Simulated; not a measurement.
# BaF6Ti, PBE: a self-consistent calculation at fixed positions

Program: an electronic-structure code (development build), plane waves with its own PAW datasets. The cell is a known structure type with other elements put in, at an estimated volume. It was generated, and needn't be a real material.

## Input

Lengths are in Å, energies in eV and positions fractional. Keys for the starting density, mixing and convergence are left out.

```yaml
crystal:
  lattice:
    - [3.00508427, 1.73498213, 4.90728104]
    - [-3.00508427, 1.73498213, 4.90728104]
    - [-3.00508427, -5.20495645, 0.0]
  atoms:
    - { symbol: Ba, position: [0.0, 0.5, 0.5] }
    - { symbol: F, position: [0.468, 0.724, 0.234] }
    - { symbol: F, position: [0.958, 0.234, 0.724] }
    - { symbol: F, position: [0.958, 0.234, 0.234] }
    - { symbol: F, position: [0.532, 0.276, 0.766] }
    - { symbol: F, position: [0.042, 0.766, 0.766] }
    - { symbol: F, position: [0.042, 0.766, 0.276] }
    - { symbol: Ti, position: [0.0, 0.0, 0.0] }
kpoints:
  mp_grid: { grid: [4, 4, 4], shift: [0.0, 0.0, 0.0] }
magnetization:
  spin_polarized: false
scf:
  occupations: { method: fermi_dirac }
  lower_state_search: "off"
hamiltonian:
  pseudopotentials: { kind: paw }
  xc: pbe
basis:
  ecutwfc: 420
```

## Result

- Free energy: -13308.5445 eV per cell, -1663.5681 eV per atom (its zero depends on the PAW datasets)
- Energy extrapolated to zero smearing: -13308.5445 eV per cell
- Valence electrons: 64
- k-points at the start of the run: 13
- Spin: not polarised

Electrons near each atom are the smooth valence density's integral over a sphere (radii in Å: Ba 1.40, F 0.96, Ti 1.40). The spheres may overlap, only waves up to 11 Å⁻¹ are summed, and the values aren't ionic charges.

| Atom | Electrons |
|---|---|
| Ba 1 | 7.71 |
| F 2 | 6.71 |
| F 3 | 6.71 |
| F 4 | 6.71 |
| F 5 | 6.71 |
| F 6 | 6.71 |
| F 7 | 6.71 |
| Ti 8 | 11.15 |

Long-wave Fourier components of the smooth valence density, as the integral over the cell of the density times exp(-iG·r), in electrons:

| h k l | d, Å | Re | Im |
|---|---|---|---|
| 1 1 0 | 4.907 | 16.8 | 0.00 |
| 0 0 1 | 4.907 | 3.27 | 0.00 |
| 0 1 0 | 4.907 | 3.27 | 0.00 |
| 1 0 -1 | 4.907 | 3.27 | 0.00 |
| 1 0 0 | 4.250 | 26.2 | 0.00 |
| 0 1 1 | 4.250 | 26.2 | 0.00 |
| 1 1 -1 | 4.250 | 26.2 | 0.00 |
| 1 1 1 | 3.005 | 0.49 | 0.00 |
| 1 2 0 | 3.005 | 0.49 | 0.00 |
| 2 1 -1 | 3.005 | 0.49 | 0.00 |
| 0 1 -1 | 3.005 | -0.45 | 0.00 |
| 1 0 -2 | 3.005 | -0.45 | 0.00 |
| 1 -1 -1 | 3.005 | -0.45 | 0.00 |
| 2 1 0 | 2.563 | 10.0 | 0.00 |

This state isn't known to be the ground state.
